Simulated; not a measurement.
# Ce2Pt2Si4, PBE: a self-consistent calculation at fixed positions

Program: an electronic-structure code (development build), plane waves with its own PAW datasets. The cell is strained, with displaced atoms. It was generated, and needn't be a real material.

## Input

Lengths are in Å, energies in eV and positions fractional. Keys for the starting density, mixing and convergence are left out.

```yaml
crystal:
  lattice:
    - [4.301169, 0.032809, 0.021581]
    - [2.086627, -8.487335, -0.106147]
    - [-0.021329, -0.059287, -4.120347]
  atoms:
    - { symbol: Ce, position: [0.124556, 0.795402, 0.74288] }
    - { symbol: Ce, position: [0.903416, 0.201004, 0.276212] }
    - { symbol: Pt, position: [0.333023, 0.349269, 0.740839] }
    - { symbol: Pt, position: [0.674501, 0.60598, 0.263145] }
    - { symbol: Si, position: [0.739889, 0.495604, 0.741432] }
    - { symbol: Si, position: [0.232127, 0.484625, 0.265785] }
    - { symbol: Si, position: [0.454701, 0.079877, 0.750931] }
    - { symbol: Si, position: [0.510571, 0.90923, 0.234557] }
kpoints:
  mp_grid: { grid: [4, 2, 5], shift: [0.0, 0.5, 0.5] }
magnetization:
  spin_polarized: false
scf:
  occupations: { method: fermi_dirac }
  lower_state_search: "off"
hamiltonian:
  pseudopotentials: { kind: paw }
  xc: pbe
basis:
  ecutwfc: 420
```

## Result

- Free energy: -40747.2483 eV per cell, -5093.4060 eV per atom (its zero depends on the PAW datasets)
- Energy extrapolated to zero smearing: -40747.0668 eV per cell
- Valence electrons: 76
- k-points at the start of the run: 20
- Spin: not polarised

Electrons near each atom are the smooth valence density's integral over a sphere (radii in Å: Ce 1.40, Pt 1.40, Si 1.40). The spheres may overlap, only waves up to 11 Å⁻¹ are summed, and the values aren't ionic charges.

| Atom | Electrons |
|---|---|
| Ce 1 | 9.32 |
| Ce 2 | 9.34 |
| Pt 3 | 17.50 |
| Pt 4 | 17.52 |
| Si 5 | 4.13 |
| Si 6 | 4.02 |
| Si 7 | 3.61 |
| Si 8 | 3.40 |

Long-wave Fourier components of the smooth valence density, as its integral over the cell times exp(-iG·r), in electrons:

| h k l | d, Å | Re | Im |
|---|---|---|---|
| 0 1 0 | 8.501 | -17.8 | -3.43 |
| 0 2 0 | 4.250 | -6.76 | 0.10 |
| 1 0 0 | 4.184 | -6.30 | -1.11 |
| 1 1 0 | 4.155 | -0.57 | -2.52 |
| 0 0 1 | 4.119 | -3.49 | 0.12 |
| 0 1 1 | 3.748 | 9.57 | 3.34 |
| 0 1 -1 | 3.667 | -6.92 | -1.77 |
| 1 -1 0 | 3.451 | 16.6 | -3.62 |
| 1 2 0 | 3.401 | 16.4 | 5.46 |
| 0 2 1 | 3.000 | -23.1 | -5.34 |
| 1 0 -1 | 2.960 | -22.7 | 0.61 |
| 1 1 -1 | 2.929 | 23.0 | 2.31 |
| 1 1 1 | 2.921 | -23.7 | -1.19 |
| 0 2 -1 | 2.917 | 23.7 | 6.52 |

This state isn't known to be the ground state.
